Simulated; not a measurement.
# Cu2Ge4, LDA: a self-consistent calculation at fixed positions

Program: an electronic-structure code (development build), plane waves with its own PAW datasets. The cell is a known structure type with other elements put in, at an estimated volume. It was generated, and needn't be a real material.

## Input

Lengths are in Å, energies in eV and positions fractional. Keys for the starting density, mixing and convergence are left out.

```yaml
crystal:
  lattice:
    - [0.0, 2.48098744, 4.23888756]
    - [0.0, -2.48098744, 4.23888756]
    - [4.37206104, 2.48098744, 0.0]
  atoms:
    - { symbol: Cu, position: [0.0, 0.0, 0.0], spin: 1, spin_axis: [0.64298, -0.15218, 0.75061] }
    - { symbol: Cu, position: [0.25, 0.25, 0.5], spin: 1, spin_axis: [0.1629, -0.45461, 0.87567] }
    - { symbol: Ge, position: [0.667, 0.333, 0.666] }
    - { symbol: Ge, position: [0.333, 0.667, 0.334] }
    - { symbol: Ge, position: [0.583, 0.917, 0.834] }
    - { symbol: Ge, position: [0.917, 0.583, 0.166] }
kpoints:
  mp_grid: { grid: [5, 5, 4], shift: [0.5, 0.5, 0.0] }
magnetization:
  noncollinear: true
  spin_orbit: false
scf:
  occupations: { method: fermi_dirac }
hamiltonian:
  pseudopotentials: { kind: paw }
  xc: lda
basis:
  ecutwfc: 420
```

## Result

- Free energy: -29972.4716 eV per cell, -4995.4119 eV per atom (its zero depends on the PAW datasets)
- Energy extrapolated to zero smearing: -29972.4320 eV per cell
- Valence electrons: 94
- k-points at the start of the run: 33
- Spin: spinor wavefunctions, with every site's spin moment under 0.01 μB

Electrons near each atom are the smooth valence density's integral over a sphere (radii in Å: Cu 1.40, Ge 1.40). The spheres may overlap, only waves up to 11 Å⁻¹ are summed, and the values aren't ionic charges.

| Atom | Electrons |
|---|---|
| Cu 1 | 18.57 |
| Cu 2 | 18.57 |
| Ge 3 | 13.00 |
| Ge 4 | 13.00 |
| Ge 5 | 13.00 |
| Ge 6 | 13.00 |

Long-wave Fourier components of the smooth valence density, as its integral over the cell times exp(-iG·r), in electrons:

| h k l | d, Å | Re | Im |
|---|---|---|---|
| 0 1 0 | 3.846 | 5.11 | -5.11 |
| 0 1 -1 | 3.846 | 5.11 | 5.11 |
| 1 0 0 | 3.846 | 5.11 | -5.11 |
| 1 0 1 | 3.846 | 5.11 | 5.11 |
| 1 1 1 | 3.043 | 9.71 | 0.00 |
| 1 1 -1 | 3.043 | 9.71 | 0.00 |
| 0 1 1 | 2.409 | 29.8 | 29.8 |
| 0 1 -2 | 2.409 | 29.8 | -29.8 |
| 1 0 2 | 2.409 | 29.8 | -29.8 |
| 1 0 -1 | 2.409 | 29.8 | 29.8 |
| 1 2 0 | 2.364 | 4.53 | 4.53 |
| 1 2 -1 | 2.364 | 4.53 | -4.53 |
| 2 1 0 | 2.364 | 4.53 | 4.53 |
| 2 1 1 | 2.364 | 4.53 | -4.53 |

This state isn't known to be the ground state.
